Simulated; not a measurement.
# O, PBE: a self-consistent calculation at fixed positions

Program: an electronic-structure code (development build), plane waves with its own PAW datasets. The system is an isolated atom, molecule or cluster in a periodic box.

## Input

Lengths are in Å, energies in eV and positions fractional. Keys for the starting density, mixing and convergence are left out.

```yaml
crystal:
  lattice:
    - [5.35617, 0.0, 0.0]
    - [0.0, 8.4426, 0.0]
    - [0.0, 0.0, 6.662492]
  atoms:
    - { symbol: O, position: [0.954703, 0.256354, 0.466787] }
kpoints:
  mp_grid: { grid: [1, 1, 1], shift: [0.0, 0.0, 0.0] }
magnetization:
  spin_polarized: false
scf:
  occupations: { method: fermi_dirac }
  lower_state_search: "off"
hamiltonian:
  pseudopotentials: { kind: paw }
  xc: pbe
basis:
  ecutwfc: 420
```

## Result

- Free energy: -560.3256 eV per cell, -560.3256 eV per atom (its zero depends on the PAW datasets)
- Energy extrapolated to zero smearing: -560.1347 eV per cell
- Valence electrons: 6
- k-points at the start of the run: 1
- Spin: not polarised

Electrons near each atom are the smooth valence density's integral over a sphere (radii in Å: O 0.95). The spheres may overlap, only waves up to 11 Å⁻¹ are summed, and the values aren't ionic charges.

| Atom | Electrons |
|---|---|
| O 1 | 5.00 |

Long-wave Fourier components of the smooth valence density, as its integral over the cell times exp(-iG·r), in electrons:

| h k l | d, Å | Re | Im |
|---|---|---|---|
| 0 1 0 | 8.443 | -0.23 | -5.70 |
| 0 0 1 | 6.662 | -5.42 | -1.15 |
| 1 0 0 | 5.356 | 5.10 | 1.49 |
| 0 1 1 | 5.230 | -0.89 | 5.21 |
| 0 1 -1 | 5.230 | 1.30 | 5.12 |
| 1 1 0 | 4.523 | 1.23 | -4.93 |
| 1 -1 0 | 4.523 | -1.62 | 4.81 |
| 0 2 0 | 4.221 | -4.94 | 0.40 |
| 1 0 1 | 4.175 | -4.35 | -2.34 |
| 1 0 -1 | 4.175 | -4.92 | -0.37 |
| 1 1 1 | 3.742 | -2.07 | 4.24 |
| 1 1 -1 | 3.742 | -0.17 | 4.72 |
| 1 -1 1 | 3.742 | 2.40 | -4.06 |
| 1 -1 -1 | 3.742 | 0.55 | -4.69 |

This state isn't known to be the ground state.
